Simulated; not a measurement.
# SBeO4, r2SCAN: a self-consistent calculation at fixed positions

Program: an electronic-structure code (development build), plane waves with its own PAW datasets. The cell is a known structure type with other elements put in, at an estimated volume, with no exact symmetry. It was generated, and needn't be a real material.

## Input

Lengths are in Å, energies in eV and positions fractional. Keys for the starting density, mixing and convergence are left out.

```yaml
crystal:
  lattice:
    - [0.11470072, 4.62804848, -0.00307213]
    - [4.50331376, 0.11470072, 0.04013202]
    - [2.27817075, 2.37373531, -3.44712568]
  atoms:
    - { symbol: S, position: [0.026234, 0.998008, 0.963587] }
    - { symbol: Be, position: [0.730009, 0.238804, 0.534555] }
    - { symbol: O, position: [0.399876, 0.989083, 0.778361] }
    - { symbol: O, position: [0.969564, 0.115721, 0.268788] }
    - { symbol: O, position: [0.875393, 0.261218, 0.734415] }
    - { symbol: O, position: [0.729082, 0.602023, 0.297478] }
kpoints:
  mp_grid: { grid: [5, 5, 5], shift: [0.0, 0.0, 0.0] }
magnetization:
  spin_polarized: false
scf:
  occupations: { method: gaussian, width: 0.1702 }
  lower_state_search: "off"
hamiltonian:
  pseudopotentials: { kind: paw }
  xc: r2scan
basis:
  ecutwfc: 500
```

## Result

- Free energy: -3271.2928 eV per cell, -545.2155 eV per atom (its zero depends on the PAW datasets)
- Energy extrapolated to zero smearing: -3271.2928 eV per cell
- Valence electrons: 32
- k-points at the start of the run: 63
- Spin: not polarised

Electrons near each atom are the smooth valence density's integral over a sphere (radii in Å: S 1.32, Be 1.31, O 0.95). The spheres may overlap, only waves up to 11 Å⁻¹ are summed, and the values aren't ionic charges.

| Atom | Electrons |
|---|---|
| S 1 | 7.85 |
| Be 2 | 7.07 |
| O 3 | 6.02 |
| O 4 | 5.84 |
| O 5 | 5.89 |
| O 6 | 5.81 |

Long-wave Fourier components of the smooth valence density, as the integral over the cell of the density times exp(-iG·r), in electrons:

| h k l | d, Å | Re | Im |
|---|---|---|---|
| 1 0 1 | 3.850 | 6.64 | -7.86 |
| 1 0 0 | 3.843 | 6.75 | 6.89 |
| 0 1 0 | 3.804 | 7.44 | -5.75 |
| 0 1 1 | 3.743 | 8.75 | 6.10 |
| 0 0 1 | 3.465 | 0.37 | 0.70 |
| 1 1 1 | 3.308 | 1.29 | -0.85 |
| 1 -1 0 | 3.146 | 0.41 | 0.55 |
| 1 1 0 | 2.407 | 2.52 | -10.7 |
| 1 1 2 | 2.379 | 2.66 | 8.20 |
| 1 -1 1 | 2.346 | 0.12 | -10.6 |
| 1 -1 -1 | 2.313 | 0.16 | 9.77 |
| 2 0 1 | 2.312 | -4.34 | 1.40 |
| 0 2 1 | 2.249 | -5.59 | 0.31 |
| 0 1 -1 | 2.070 | -0.88 | -3.12 |

This state isn't known to be the ground state.
